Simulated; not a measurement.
# Sn2Ta6, a composed functional: a self-consistent calculation at fixed positions

Program: an electronic-structure code (development build), plane waves with its own PAW datasets. The cell matches entry 4123983 of the Crystallography Open Database, at 0.989 times its volume per atom.

## Input

Lengths are in Å, energies in eV and positions fractional. Keys for the starting density, mixing and convergence are left out.

```yaml
crystal:
  lattice:
    - [5.257227, 0.0, 0.0]
    - [0.0, 5.257227, 0.0]
    - [0.0, 0.0, 5.257227]
  atoms:
    - { symbol: Sn, position: [0.0, 0.0, 0.0] }
    - { symbol: Sn, position: [0.5, 0.5, 0.5] }
    - { symbol: Ta, position: [0.25, 0.0, 0.5] }
    - { symbol: Ta, position: [0.5, 0.75, 0.0] }
    - { symbol: Ta, position: [0.75, 0.0, 0.5] }
    - { symbol: Ta, position: [0.5, 0.25, 0.0] }
    - { symbol: Ta, position: [0.0, 0.5, 0.75] }
    - { symbol: Ta, position: [0.0, 0.5, 0.25] }
kpoints:
  mp_grid: { grid: [2, 2, 2], shift: [0, 0, 0] }
magnetization:
  spin_polarized: false
scf:
  occupations: { method: gaussian, width: 0.0126 }
hamiltonian:
  pseudopotentials: { kind: paw }
  xc:
    exchange: pbe
    correlation: pbe
    exx: { coeff: 0.14, omega: 0.339 }
basis:
  ecutwfc: 420
```

## Result

The hybrid ran on the mesh above. Its free energy and density were then corrected to a 4×4×4 mesh, by adding the change that a PBE run showed between the two meshes.

- Free energy: -71648.8146 eV per cell, -8956.1018 eV per atom (its zero depends on the PAW datasets)
- Valence electrons: 106
- k-points at the start of the run: 4
- Spin: not polarised

Electrons near each atom are the smooth valence density's integral over a sphere (radii in Å: Sn 1.40, Ta 1.40). The spheres may overlap, only waves up to 11 Å⁻¹ are summed, and the values aren't ionic charges.

| Atom | Electrons |
|---|---|
| Sn 1 | 12.67 |
| Sn 2 | 12.67 |
| Ta 3 | 11.33 |
| Ta 4 | 11.33 |
| Ta 5 | 11.33 |
| Ta 6 | 11.33 |
| Ta 7 | 11.33 |
| Ta 8 | 11.33 |

Long-wave Fourier components of the smooth valence density, as its integral over the cell times exp(-iG·r), in electrons:

| h k l | d, Å | Re | Im |
|---|---|---|---|
| 0 1 1 | 3.717 | 2.80 | 0.00 |
| 0 1 -1 | 3.717 | 2.80 | 0.00 |
| 1 0 1 | 3.717 | 2.80 | 0.00 |
| 1 0 -1 | 3.717 | 2.80 | 0.00 |
| 1 1 0 | 3.717 | 2.80 | 0.00 |
| 1 -1 0 | 3.717 | 2.80 | 0.00 |
| 0 0 2 | 2.629 | 25.6 | 0.00 |
| 0 2 0 | 2.629 | 25.6 | 0.00 |
| 2 0 0 | 2.629 | 25.6 | 0.00 |
| 0 1 2 | 2.351 | 18.3 | 0.00 |
| 0 1 -2 | 2.351 | 18.3 | 0.00 |
| 0 2 1 | 2.351 | -18.3 | 0.00 |
| 0 2 -1 | 2.351 | -18.3 | 0.00 |
| 1 0 2 | 2.351 | -18.3 | 0.00 |

This state isn't known to be the ground state.
